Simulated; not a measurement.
# Br6C2H2, a composed functional: a self-consistent calculation at fixed positions

Program: an electronic-structure code (development build), plane waves with its own PAW datasets. The cell matches entry 1504396 of the Crystallography Open Database, at 1.034 times its volume per atom.

## Input

Lengths are in Å, energies in eV and positions fractional. Keys for the starting density, mixing and convergence are left out.

```yaml
crystal:
  lattice:
    - [3.196898, 5.537188, 0.0]
    - [-3.196898, 5.537188, 0.0]
    - [0.0, 0.0, 7.366684]
  atoms:
    - { symbol: Br, position: [0.69118, 0.94259, 0.0] }
    - { symbol: Br, position: [0.05741, 0.63377, 0.5] }
    - { symbol: Br, position: [0.36623, 0.69118, 0.0] }
    - { symbol: Br, position: [0.30882, 0.05741, 0.5] }
    - { symbol: Br, position: [0.94259, 0.36623, 0.0] }
    - { symbol: Br, position: [0.63377, 0.30882, 0.5] }
    - { symbol: C, position: [0.6667, 0.6666, 0.084] }
    - { symbol: C, position: [0.3334, 0.3333, 0.584] }
    - { symbol: H, position: [0.6667, 0.6666, 0.232] }
    - { symbol: H, position: [0.3334, 0.3333, 0.732] }
kpoints:
  mp_grid: { grid: [3, 3, 3], shift: [0.0, 0.0, 0.5] }
magnetization:
  spin_polarized: false
scf:
  occupations: { method: fermi_dirac, width: 0.0109 }
  lower_state_search: "off"
hamiltonian:
  pseudopotentials: { kind: paw }
  xc: { exchange: r2scan, correlation: pbe }
basis:
  ecutwfc: 500
```

## Result

- Free energy: -17289.7651 eV per cell, -1728.9765 eV per atom (its zero depends on the PAW datasets)
- Energy extrapolated to zero smearing: -17289.7651 eV per cell
- Valence electrons: 52
- k-points at the start of the run: 14
- Spin: not polarised

Electrons near each atom are the smooth valence density's integral over a sphere (radii in Å: Br 1.40, C 1.06, H 0.66). The spheres may overlap, only waves up to 11 Å⁻¹ are summed, and the values aren't ionic charges.

| Atom | Electrons |
|---|---|
| Br 1 | 6.19 |
| Br 2 | 6.19 |
| Br 3 | 6.19 |
| Br 4 | 6.19 |
| Br 5 | 6.19 |
| Br 6 | 6.19 |
| C 7 | 4.01 |
| C 8 | 4.01 |
| H 9 | 0.87 |
| H 10 | 0.87 |

Long-wave Fourier components of the smooth valence density, as its integral over the cell times exp(-iG·r), in electrons:

| h k l | d, Å | Re | Im |
|---|---|---|---|
| 0 1 0 | 5.537 | -5.09 | 0.00 |
| 1 0 0 | 5.537 | -5.09 | 0.00 |
| 1 1 0 | 5.537 | -5.09 | 0.00 |
| 0 1 1 | 4.426 | 3.77 | 9.53 |
| 0 1 -1 | 4.426 | -3.77 | 9.53 |
| 1 0 1 | 4.426 | 3.77 | 9.53 |
| 1 0 -1 | 4.426 | -3.77 | 9.53 |
| 1 1 1 | 4.426 | -3.77 | -9.53 |
| 1 1 -1 | 4.426 | 3.77 | -9.53 |
| 0 0 2 | 3.683 | 23.9 | -5.21 |
| 1 -1 0 | 3.197 | -2.66 | 0.00 |
| 1 2 0 | 3.197 | -2.66 | 0.00 |
| 2 1 0 | 3.197 | -2.66 | 0.00 |
| 0 1 2 | 3.067 | -1.04 | 2.00 |

This state isn't known to be the ground state.
